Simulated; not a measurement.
# PdO2Cr, CAM-B3LYP: a self-consistent calculation at fixed positions

Program: an electronic-structure code (development build), plane waves with its own PAW datasets. The cell is a known structure type with other elements put in, at an estimated volume. It was generated, and needn't be a real material.

## Input

Lengths are in Å, energies in eV and positions fractional. Keys for the starting density, mixing and convergence are left out.

```yaml
crystal:
  lattice:
    - [3.030839, 0.0, 0.0]
    - [-1.515419, 2.624784, 0.0]
    - [0.0, -1.749852, 5.81011]
  atoms:
    - { symbol: Pd, position: [0.0, 0.0, 0.0], spin: 1.0 }
    - { symbol: O, position: [0.10792, 0.21584, 0.32376], spin: 0.0 }
    - { symbol: O, position: [0.89208, 0.78416, 0.67624], spin: 0.0 }
    - { symbol: Cr, position: [0.5, 0.0, 0.5], spin: 3.0 }
kpoints:
  mp_grid: { grid: [7, 7, 3], shift: [0, 0, 0] }
magnetization:
  spin_polarized: true
scf:
  occupations: { method: fermi_dirac }
hamiltonian:
  pseudopotentials: { kind: paw }
  xc: cam_b3lyp
basis:
  ecutwfc: 420
```

## Result

- Free energy: -11513.6840 eV per cell, -2878.4210 eV per atom (its zero depends on the PAW datasets)
- Energy extrapolated to zero smearing: -11513.6832 eV per cell
- Valence electrons: 44
- k-points at the start of the run: 44
- Spin: collinear
- Total spin moment of the cell: about 2.8 μB

Electrons near each atom are the smooth valence density's integral over a sphere (radii in Å: Pd 1.40, O 0.95, Cr 1.40). The spheres may overlap, only waves up to 11 Å⁻¹ are summed, and the values aren't ionic charges. The spin moments are the program's own, from other spheres that don't overlap.

| Atom | Electrons | Spin moment, μB |
|---|---|---|
| Pd 1 | 17.67 | -0.12 |
| O 2 | 5.85 | 0.00 |
| O 3 | 5.85 | 0.00 |
| Cr 4 | 13.76 | 2.52 |

Long-wave Fourier components of the smooth valence density, as its integral over the cell times exp(-iG·r), in electrons:

| h k l | d, Å | Re | Im |
|---|---|---|---|
| 0 0 1 | 5.810 | -1.35 | 0.00 |
| 0 0 2 | 2.905 | 15.2 | 0.00 |
| 0 1 -1 | 2.595 | 8.08 | 0.00 |
| 1 0 0 | 2.595 | 8.09 | 0.00 |
| 1 -1 0 | 2.595 | 8.09 | 0.00 |
| 0 1 0 | 2.513 | 19.6 | 0.00 |
| 1 0 -1 | 2.513 | 19.7 | 0.00 |
| 1 -1 1 | 2.513 | 19.7 | 0.00 |
| 0 1 -2 | 2.248 | 9.72 | 0.00 |
| 1 -1 -1 | 2.248 | 9.72 | 0.00 |
| 1 0 1 | 2.248 | 9.72 | 0.00 |
| 0 1 1 | 2.097 | -5.27 | 0.00 |
| 1 0 -2 | 2.097 | -5.27 | 0.00 |
| 1 -1 2 | 2.097 | -5.27 | 0.00 |

This state isn't known to be the ground state. A hybrid can settle in a wrong state on a partly filled d or f shell, so these values are doubtful.
